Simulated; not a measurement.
# Au2TmIn, a composed functional: a self-consistent calculation at fixed positions

Program: an electronic-structure code (development build), plane waves with its own PAW datasets. The cell matches entry 1510433 of the Crystallography Open Database, at 1.030 times its volume per atom.

## Input

Lengths are in Å, energies in eV and positions fractional. Keys for the starting density, mixing and convergence are left out.

```yaml
crystal:
  lattice:
    - [0.0, 3.461754, 3.461754]
    - [3.461754, 0.0, 3.461754]
    - [3.461754, 3.461754, 0.0]
  atoms:
    - { symbol: Au, position: [0.25, 0.25, 0.25] }
    - { symbol: Au, position: [0.75, 0.75, 0.75] }
    - { symbol: Tm, position: [0.5, 0.5, 0.5] }
    - { symbol: In, position: [0.0, 0.0, 0.0] }
kpoints:
  mp_grid: { grid: [3, 3, 3], shift: [0, 0, 0] }
magnetization:
  spin_polarized: false
scf:
  occupations: { method: fermi_dirac }
hamiltonian:
  pseudopotentials: { kind: paw }
  xc:
    exchange: pbe
    correlation: pbe
    exx: { coeff: 0.102, omega: 0.339 }
basis:
  ecutwfc: 420
```

## Result

The hybrid ran on the mesh above. Its free energy and density were then corrected to a 5×5×5 mesh, by adding the change that a PBE run showed between the two meshes.

- Free energy: -44812.8897 eV per cell, -11203.2224 eV per atom (its zero depends on the PAW datasets)
- Valence electrons: 74
- k-points at the start of the run: 4
- Spin: not polarised

Electrons near each atom are the smooth valence density's integral over a sphere (radii in Å: Au 1.40, Tm 1.40, In 1.40). The spheres may overlap, only waves up to 11 Å⁻¹ are summed, and the values aren't ionic charges.

| Atom | Electrons |
|---|---|
| Au 1 | 17.88 |
| Au 2 | 17.88 |
| Tm 3 | 20.91 |
| In 4 | 11.45 |

Long-wave Fourier components of the smooth valence density, as its integral over the cell times exp(-iG·r), in electrons:

| h k l | d, Å | Re | Im |
|---|---|---|---|
| 1 1 1 | 3.997 | -8.82 | 0.00 |
| 0 0 1 | 3.997 | -8.82 | 0.00 |
| 0 1 0 | 3.997 | -8.82 | 0.00 |
| 1 0 0 | 3.997 | -8.82 | 0.00 |
| 0 1 1 | 3.462 | -0.80 | 0.00 |
| 1 0 1 | 3.462 | -0.80 | 0.00 |
| 1 1 0 | 3.462 | -0.80 | 0.00 |
| 0 1 -1 | 2.448 | 38.8 | 0.00 |
| 1 0 -1 | 2.448 | 38.8 | 0.00 |
| 1 1 2 | 2.448 | 38.8 | 0.00 |
| 1 2 1 | 2.448 | 38.8 | 0.00 |
| 1 -1 0 | 2.448 | 38.8 | 0.00 |
| 2 1 1 | 2.448 | 38.8 | 0.00 |
| 0 1 2 | 2.087 | -7.13 | 0.00 |

A later search on this cell and these settings reached a state 47 meV per atom lower, so the state above isn't the ground state.
